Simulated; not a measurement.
# Al2O2Br2, r2SCAN: a self-consistent calculation at fixed positions

Program: an electronic-structure code (development build), plane waves with its own PAW datasets. The cell is a known structure type with other elements put in, at an estimated volume. It was generated, and needn't be a real material.

## Input

Lengths are in Å, energies in eV and positions fractional. Keys for the starting density, mixing and convergence are left out.

```yaml
crystal:
  lattice:
    - [3.553909, 0.0, 0.0]
    - [0.0, 3.553909, 0.0]
    - [0.0, 0.0, 7.352603]
  atoms:
    - { symbol: Al, position: [0.0, 0.5, 0.153] }
    - { symbol: Al, position: [0.5, 0.0, 0.847] }
    - { symbol: O, position: [0.0, 0.0, 0.0] }
    - { symbol: O, position: [0.5, 0.5, 0.0] }
    - { symbol: Br, position: [0.0, 0.5, 0.65] }
    - { symbol: Br, position: [0.5, 0.0, 0.35] }
kpoints:
  mp_grid: { grid: [5, 5, 3], shift: [0.0, 0.0, 0.5] }
magnetization:
  spin_polarized: false
scf:
  occupations: { method: gaussian, width: 0.0194 }
  lower_state_search: "off"
hamiltonian:
  pseudopotentials: { kind: paw }
  xc: r2scan
basis:
  ecutwfc: 500
```

## Result

- Free energy: -7807.6258 eV per cell, -1301.2710 eV per atom (its zero depends on the PAW datasets)
- Energy extrapolated to zero smearing: -7807.6258 eV per cell
- Valence electrons: 32
- k-points at the start of the run: 12
- Spin: not polarised

Electrons near each atom are the smooth valence density's integral over a sphere (radii in Å: Al 1.40, O 0.95, Br 1.40). The spheres may overlap, only waves up to 11 Å⁻¹ are summed, and the values aren't ionic charges.

| Atom | Electrons |
|---|---|
| Al 1 | 1.96 |
| Al 2 | 1.96 |
| O 3 | 5.74 |
| O 4 | 5.74 |
| Br 5 | 6.14 |
| Br 6 | 6.14 |

Long-wave Fourier components of the smooth valence density, as the integral over the cell of the density times exp(-iG·r), in electrons:

| h k l | d, Å | Re | Im |
|---|---|---|---|
| 0 0 1 | 7.353 | 7.02 | 0.00 |
| 0 0 2 | 3.676 | 7.47 | 0.00 |
| 0 1 1 | 3.200 | 0.00 | -4.59 |
| 0 1 -1 | 3.200 | 0.00 | 4.59 |
| 1 0 1 | 3.200 | 0.00 | 4.59 |
| 1 0 -1 | 3.200 | 0.00 | -4.59 |
| 0 1 2 | 2.555 | 0.00 | 4.09 |
| 0 1 -2 | 2.555 | 0.00 | -4.09 |
| 1 0 2 | 2.555 | 0.00 | -4.09 |
| 1 0 -2 | 2.555 | 0.00 | 4.09 |
| 1 1 0 | 2.513 | 4.07 | 0.00 |
| 1 -1 0 | 2.513 | 4.07 | 0.00 |
| 0 0 3 | 2.451 | 11.0 | 0.00 |
| 1 1 1 | 2.378 | 9.40 | 0.00 |

This state isn't known to be the ground state.
